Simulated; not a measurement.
# W2O4, PBE: a self-consistent calculation at fixed positions

Program: an electronic-structure code (development build), plane waves with its own PAW datasets. The cell is a known structure type with other elements put in, at an estimated volume. It was generated, and needn't be a real material.

## Input

Lengths are in Å, energies in eV and positions fractional. Keys for the starting density, mixing and convergence are left out.

```yaml
crystal:
  lattice:
    - [4.66962856, 0.0, 0.0]
    - [0.0, 4.66962856, 0.0]
    - [0.0, 0.0, 3.06958816]
  atoms:
    - { symbol: W, position: [0.0, 0.0, 0.0], spin: 2.0 }
    - { symbol: W, position: [0.5, 0.5, 0.5], spin: 2.0 }
    - { symbol: O, position: [0.304, 0.304, 0.0] }
    - { symbol: O, position: [0.696, 0.696, 0.0] }
    - { symbol: O, position: [0.804, 0.196, 0.5] }
    - { symbol: O, position: [0.196, 0.804, 0.5] }
kpoints:
  mp_grid: { grid: [4, 4, 6], shift: [0.0, 0.0, 0.0] }
magnetization:
  spin_polarized: true
scf:
  occupations: { method: gaussian, width: 0.0119 }
hamiltonian:
  pseudopotentials: { kind: paw }
  xc: pbe
basis:
  ecutwfc: 420
```

## Result

- Free energy: -23039.2331 eV per cell, -3839.8722 eV per atom (its zero depends on the PAW datasets)
- Energy extrapolated to zero smearing: -23039.2330 eV per cell
- Valence electrons: 52
- k-points at the start of the run: 24
- Spin: collinear
- Total spin moment of the cell: about 0.1 μB

Electrons near each atom are the smooth valence density's integral over a sphere (radii in Å: W 1.40, O 0.95). The spheres may overlap, only waves up to 11 Å⁻¹ are summed, and the values aren't ionic charges. The spin moments are the program's own, from other spheres that don't overlap.

| Atom | Electrons | Spin moment, μB |
|---|---|---|
| W 1 | 13.05 | 0.03 |
| W 2 | 13.05 | 0.03 |
| O 3 | 5.84 | 0.00 |
| O 4 | 5.84 | 0.00 |
| O 5 | 5.84 | 0.00 |
| O 6 | 5.84 | 0.00 |

Long-wave Fourier components of the smooth valence density, as its integral over the cell times exp(-iG·r), in electrons:

| h k l | d, Å | Re | Im |
|---|---|---|---|
| 1 1 0 | 3.302 | 18.0 | 0.00 |
| 1 -1 0 | 3.302 | 18.0 | 0.00 |
| 0 1 1 | 2.565 | 6.76 | 0.00 |
| 0 1 -1 | 2.565 | 6.76 | 0.00 |
| 1 0 1 | 2.565 | 6.76 | 0.00 |
| 1 0 -1 | 2.565 | 6.76 | 0.00 |
| 0 2 0 | 2.335 | -0.88 | 0.00 |
| 2 0 0 | 2.335 | -0.88 | 0.00 |
| 1 1 1 | 2.248 | -12.4 | 0.00 |
| 1 1 -1 | 2.248 | -12.4 | 0.00 |
| 1 -1 1 | 2.248 | 12.4 | 0.00 |
| 1 -1 -1 | 2.248 | 12.4 | 0.00 |
| 1 2 0 | 2.088 | 7.69 | 0.00 |
| 1 -2 0 | 2.088 | -7.69 | 0.00 |

This state isn't known to be the ground state.
